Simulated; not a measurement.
# Ba2FeReTl6, a composed functional: a self-consistent calculation at fixed positions

Program: an electronic-structure code (development build), plane waves with its own PAW datasets. The cell is a known structure type with other elements put in, at an estimated volume. It was generated, and needn't be a real material.

## Input

Lengths are in Å, energies in eV and positions fractional. Keys for the starting density, mixing and convergence are left out.

```yaml
crystal:
  lattice:
    - [0.0, 4.927683, 4.927683]
    - [4.927683, 0.0, 4.927683]
    - [4.927683, 4.927683, 0.0]
  atoms:
    - { symbol: Ba, position: [0.25, 0.25, 0.25] }
    - { symbol: Ba, position: [0.75, 0.75, 0.75] }
    - { symbol: Fe, position: [0.5, 0.5, 0.5] }
    - { symbol: Re, position: [0.0, 0.0, 0.0] }
    - { symbol: Tl, position: [0.7568, 0.2432, 0.2432] }
    - { symbol: Tl, position: [0.2432, 0.7568, 0.2432] }
    - { symbol: Tl, position: [0.2432, 0.7568, 0.7568] }
    - { symbol: Tl, position: [0.7568, 0.2432, 0.7568] }
    - { symbol: Tl, position: [0.2432, 0.2432, 0.7568] }
    - { symbol: Tl, position: [0.7568, 0.7568, 0.2432] }
kpoints:
  mp_grid: { grid: [3, 3, 3], shift: [0.0, 0.0, 0.0] }
magnetization:
  spin_polarized: false
scf:
  occupations: { method: fermi_dirac, width: 0.0883 }
  lower_state_search: "off"
hamiltonian:
  pseudopotentials: { kind: paw }
  xc:
    exchange: { pbe: { weight: 1.0, kappa: 0.614, mu: 0.223 } }
    correlation: lyp
basis:
  ecutwfc: 420
```

## Result

- Free energy: -95764.5555 eV per cell, -9576.4555 eV per atom (its zero depends on the PAW datasets)
- Energy extrapolated to zero smearing: -95764.4644 eV per cell
- Valence electrons: 129
- k-points at the start of the run: 4
- Spin: not polarised

Electrons near each atom are the smooth valence density's integral over a sphere (radii in Å: Ba 1.40, Fe 1.40, Re 1.40, Tl 1.40). The spheres may overlap, only waves up to 11 Å⁻¹ are summed, and the values aren't ionic charges.

| Atom | Electrons |
|---|---|
| Ba 1 | 7.46 |
| Ba 2 | 7.46 |
| Fe 3 | 16.02 |
| Re 4 | 14.69 |
| Tl 5 | 11.68 |
| Tl 6 | 11.68 |
| Tl 7 | 11.68 |
| Tl 8 | 11.68 |
| Tl 9 | 11.68 |
| Tl 10 | 11.68 |

Long-wave Fourier components of the smooth valence density, as its integral over the cell times exp(-iG·r), in electrons:

| h k l | d, Å | Re | Im |
|---|---|---|---|
| 0 0 1 | 5.690 | 0.79 | 0.00 |
| 0 1 0 | 5.690 | 0.79 | 0.00 |
| 1 0 0 | 5.690 | 0.79 | 0.00 |
| 1 1 1 | 5.690 | 0.79 | 0.00 |
| 0 1 1 | 4.928 | 33.6 | 0.00 |
| 1 0 1 | 4.928 | 33.6 | 0.00 |
| 1 1 0 | 4.928 | 33.6 | 0.00 |
| 1 2 1 | 3.484 | 14.9 | 0.00 |
| 2 1 1 | 3.484 | 14.9 | 0.00 |
| 0 1 -1 | 3.484 | 14.9 | 0.00 |
| 1 0 -1 | 3.484 | 14.9 | 0.00 |
| 1 1 2 | 3.484 | 14.9 | 0.00 |
| 1 -1 0 | 3.484 | 14.9 | 0.00 |
| 0 1 2 | 2.971 | -3.75 | 0.00 |

This state isn't known to be the ground state.
